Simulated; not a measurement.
# Li2Mn2Re2O8, PBE +U: a self-consistent calculation at fixed positions

Program: an electronic-structure code (development build), plane waves with its own PAW datasets. The cell is a known structure type with other elements put in, at an estimated volume. It was generated, and needn't be a real material.

## Input

Lengths are in Å, energies in eV and positions fractional. Keys for the starting density, mixing and convergence are left out.

```yaml
crystal:
  lattice:
    - [2.90497605, 4.40574551, 0.0]
    - [2.90497605, -4.40574551, 0.0]
    - [0.0, 0.0, -6.41362627]
  atoms:
    - { symbol: Li, position: [0.6637, 0.3363, 0.75] }
    - { symbol: Li, position: [0.3363, 0.6637, 0.25] }
    - { symbol: Mn, position: [0.0, 0.0, 0.0], spin: 4.5 }
    - { symbol: Mn, position: [0.0, 0.0, 0.5], spin: 4.5 }
    - { symbol: Re, position: [0.35663, 0.64337, 0.75], spin: 2.0 }
    - { symbol: Re, position: [0.64337, 0.35663, 0.25], spin: 2.0 }
    - { symbol: O, position: [0.72025, 0.76075, 0.75] }
    - { symbol: O, position: [0.27975, 0.23925, 0.25] }
    - { symbol: O, position: [0.76075, 0.72025, 0.25] }
    - { symbol: O, position: [0.23925, 0.27975, 0.75] }
    - { symbol: O, position: [0.246, 0.754, 0.96772] }
    - { symbol: O, position: [0.754, 0.246, 0.46772] }
    - { symbol: O, position: [0.754, 0.246, 0.03228] }
    - { symbol: O, position: [0.246, 0.754, 0.53228] }
kpoints:
  mp_grid: { grid: [4, 4, 3], shift: [0.0, 0.0, 0.5] }
magnetization:
  spin_polarized: true
scf:
  occupations: { method: gaussian, width: 0.1245 }
hamiltonian:
  pseudopotentials: { kind: paw }
  xc: pbe
  hubbard:
    projectors: all-electron-ortho-atomic
    sites:
      - { species: Mn, l: d, u_eff: 5.71 }
      - { species: Re, l: d, u_eff: 3.93 }
basis:
  ecutwfc: 420
```

## Result

- Free energy: -34470.2093 eV per cell, -2462.1578 eV per atom (its zero depends on the PAW datasets)
- Energy extrapolated to zero smearing: -34470.2093 eV per cell
- Valence electrons: 114
- k-points at the start of the run: 14
- Spin: collinear
- Total spin moment of the cell: about 6.0 μB

Electrons near each atom are the smooth valence density's integral over a sphere (radii in Å: Li 1.40, Mn 1.40, Re 1.40, O 0.95). The spheres may overlap, only waves up to 11 Å⁻¹ are summed, and the values aren't ionic charges. The spin moments are the program's own, from other spheres that don't overlap.

| Atom | Electrons | Spin moment, μB |
|---|---|---|
| Li 1 | 3.27 | -0.01 |
| Li 2 | 3.27 | -0.01 |
| Mn 3 | 14.04 | 4.23 |
| Mn 4 | 14.04 | 4.23 |
| Re 5 | 15.90 | -0.59 |
| Re 6 | 15.90 | -0.59 |
| O 7 | 5.86 | -0.07 |
| O 8 | 5.86 | -0.07 |
| O 9 | 5.86 | -0.07 |
| O 10 | 5.86 | -0.07 |
| O 11 | 5.91 | -0.09 |
| O 12 | 5.91 | -0.09 |
| O 13 | 5.91 | -0.09 |
| O 14 | 5.91 | -0.09 |

Long-wave Fourier components of the smooth valence density, as its integral over the cell times exp(-iG·r), in electrons:

| h k l | d, Å | Re | Im |
|---|---|---|---|
| 0 1 0 | 4.851 | 7.93 | 0.00 |
| 1 0 0 | 4.851 | 7.93 | 0.00 |
| 1 -1 0 | 4.406 | 16.7 | 0.00 |
| 0 1 1 | 3.869 | -16.3 | 0.00 |
| 0 1 -1 | 3.869 | 16.3 | 0.00 |
| 1 0 1 | 3.869 | 16.3 | 0.00 |
| 1 0 -1 | 3.869 | -16.3 | 0.00 |
| 1 -1 1 | 3.631 | -19.8 | 0.00 |
| 1 -1 -1 | 3.631 | 19.8 | 0.00 |
| 0 0 2 | 3.207 | -1.10 | 0.00 |
| 1 1 0 | 2.905 | 39.5 | 0.00 |
| 0 1 2 | 2.675 | 31.5 | 0.00 |
| 0 1 -2 | 2.675 | 31.5 | 0.00 |
| 1 0 2 | 2.675 | 31.5 | 0.00 |

This state isn't known to be the ground state.
